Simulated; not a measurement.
# Sc2Al2O2C3, PBE: a self-consistent calculation at fixed positions

Program: an electronic-structure code (development build), plane waves with its own PAW datasets. The cell is a crystal's, with a point defect. It was generated, and needn't be a real material.

## Input

Lengths are in Å, energies in eV and positions fractional. Keys for the starting density, mixing and convergence are left out.

```yaml
crystal:
  lattice:
    - [1.640969, 2.896688, 0.011561]
    - [-1.641445, 2.896963, 0.016368]
    - [-0.014643, -1.881562, 10.441183]
  atoms:
    - { symbol: Sc, position: [0.001802, 0.998624, 0.998915] }
    - { symbol: Sc, position: [0.510051, 0.499438, 0.496009] }
    - { symbol: Al, position: [0.740922, 0.7459, 0.219979] }
    - { symbol: Al, position: [0.261425, 0.272923, 0.781838] }
    - { symbol: O, position: [0.20404, 0.19342, 0.601166] }
    - { symbol: O, position: [0.785988, 0.816212, 0.401479] }
    - { symbol: C, position: [0.615222, 0.622328, 0.854703] }
    - { symbol: C, position: [0.372898, 0.387311, 0.14217] }
    - { symbol: C, position: [0.859125, 0.876813, 0.692538] }
kpoints:
  mp_grid: { grid: [6, 6, 2], shift: [0.5, 0.5, 0.0] }
magnetization:
  spin_polarized: false
scf:
  occupations: { method: fermi_dirac }
  lower_state_search: "off"
hamiltonian:
  pseudopotentials: { kind: paw }
  xc: pbe
basis:
  ecutwfc: 420
```

## Result

- Free energy: -7234.5862 eV per cell, -803.8429 eV per atom (its zero depends on the PAW datasets)
- Energy extrapolated to zero smearing: -7234.5129 eV per cell
- Valence electrons: 52
- k-points at the start of the run: 36
- Spin: not polarised

Electrons near each atom are the smooth valence density's integral over a sphere (radii in Å: Sc 1.40, Al 1.40, O 0.95, C 1.06). The spheres may overlap, only waves up to 11 Å⁻¹ are summed, and the values aren't ionic charges.

| Atom | Electrons |
|---|---|
| Sc 1 | 9.73 |
| Sc 2 | 9.85 |
| Al 3 | 2.79 |
| Al 4 | 3.45 |
| O 5 | 5.72 |
| O 6 | 5.77 |
| C 7 | 3.78 |
| C 8 | 3.84 |
| C 9 | 3.54 |

Long-wave Fourier components of the smooth valence density, as its integral over the cell times exp(-iG·r), in electrons:

| h k l | d, Å | Re | Im |
|---|---|---|---|
| 0 0 1 | 10.450 | -4.97 | 3.51 |
| 0 0 2 | 5.225 | 13.7 | -1.77 |
| 0 0 3 | 3.483 | -0.81 | -1.96 |
| 1 1 -1 | 2.882 | 1.25 | -0.11 |
| 1 1 0 | 2.853 | 4.49 | 2.03 |
| 0 1 0 | 2.846 | 1.34 | 1.53 |
| 1 0 0 | 2.845 | 0.21 | 1.91 |
| 1 0 -1 | 2.808 | 6.03 | -2.87 |
| 0 1 -1 | 2.806 | 5.07 | -2.00 |
| 1 1 -2 | 2.709 | 9.25 | -2.28 |
| 0 1 1 | 2.690 | 7.91 | 1.02 |
| 1 0 1 | 2.685 | 8.80 | 0.23 |
| 1 1 1 | 2.639 | 9.69 | -0.59 |
| 0 0 4 | 2.612 | 1.48 | 2.81 |

This state isn't known to be the ground state.
